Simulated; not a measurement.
# Ba2Y2Ag2Se6, revPBE: a self-consistent calculation at fixed positions

Program: an electronic-structure code (development build), plane waves with its own PAW datasets. The cell is a known structure type with other elements put in, then strained and with its atoms displaced. It was generated, and needn't be a real material.

## Input

Lengths are in Å, energies in eV and positions fractional. Keys for the starting density, mixing and convergence are left out.

```yaml
crystal:
  lattice:
    - [4.326047, -0.048977, 0.115872]
    - [2.244278, -7.353202, 0.013163]
    - [-0.293375, -0.068329, -10.858303]
  atoms:
    - { symbol: Ba, position: [0.756462, 0.468465, 0.755249] }
    - { symbol: Ba, position: [0.224489, 0.554473, 0.265024] }
    - { symbol: "Y", position: [0.023586, 0.976138, 0.008251] }
    - { symbol: "Y", position: [0.891799, 0.984036, 0.482063] }
    - { symbol: Ag, position: [0.491538, 0.034092, 0.756612] }
    - { symbol: Ag, position: [0.446662, 0.959653, 0.252] }
    - { symbol: Se, position: [0.398052, 0.256852, 0.947479] }
    - { symbol: Se, position: [0.696526, 0.701454, 0.433369] }
    - { symbol: Se, position: [0.673494, 0.698446, 0.061074] }
    - { symbol: Se, position: [0.341847, 0.289874, 0.528334] }
    - { symbol: Se, position: [0.092356, 0.832657, 0.770781] }
    - { symbol: Se, position: [0.935029, 0.181687, 0.236358] }
kpoints:
  mp_grid: { grid: [5, 3, 2], shift: [0.0, 0.5, 0.5] }
magnetization:
  spin_polarized: false
scf:
  occupations: { method: cold, width: 0.0106 }
  lower_state_search: "off"
hamiltonian:
  pseudopotentials: { kind: paw }
  xc: revpbe
basis:
  ecutwfc: 420
```

## Result

- Free energy: -67669.1074 eV per cell, -5639.0923 eV per atom (its zero depends on the PAW datasets)
- Energy extrapolated to zero smearing: -67669.1074 eV per cell
- Valence electrons: 176
- k-points at the start of the run: 15
- Spin: not polarised

Electrons near each atom are the smooth valence density's integral over a sphere (radii in Å: Ba 1.40, Y 1.40, Ag 1.40, Se 1.40). The spheres may overlap, only waves up to 11 Å⁻¹ are summed, and the values aren't ionic charges.

| Atom | Electrons |
|---|---|
| Ba 1 | 7.31 |
| Ba 2 | 7.40 |
| Y 3 | 8.74 |
| Y 4 | 8.76 |
| Ag 5 | 18.07 |
| Ag 6 | 18.16 |
| Se 7 | 15.03 |
| Se 8 | 15.16 |
| Se 9 | 15.03 |
| Se 10 | 14.96 |
| Se 11 | 15.11 |
| Se 12 | 15.13 |

Long-wave Fourier components of the smooth valence density, as its integral over the cell times exp(-iG·r), in electrons:

| h k l | d, Å | Re | Im |
|---|---|---|---|
| 0 0 1 | 10.846 | 3.04 | -6.07 |
| 0 1 0 | 7.327 | 37.4 | 2.42 |
| 0 1 1 | 6.109 | 9.32 | 3.00 |
| 0 1 -1 | 6.034 | 0.71 | -1.51 |
| 0 0 2 | 5.423 | -13.7 | 10.2 |
| 0 1 2 | 4.387 | -28.2 | -1.21 |
| 0 1 -2 | 4.331 | -23.8 | -6.54 |
| 1 1 0 | 4.170 | -28.2 | -0.54 |
| 1 0 0 | 4.119 | -21.1 | 0.82 |
| 1 1 -1 | 3.957 | 32.5 | -8.12 |
| 1 0 -1 | 3.923 | -12.8 | 1.84 |
| 1 1 1 | 3.831 | -19.2 | -3.76 |
| 1 0 1 | 3.782 | 10.7 | -6.17 |
| 0 2 0 | 3.663 | -11.6 | -3.28 |

This state isn't known to be the ground state.
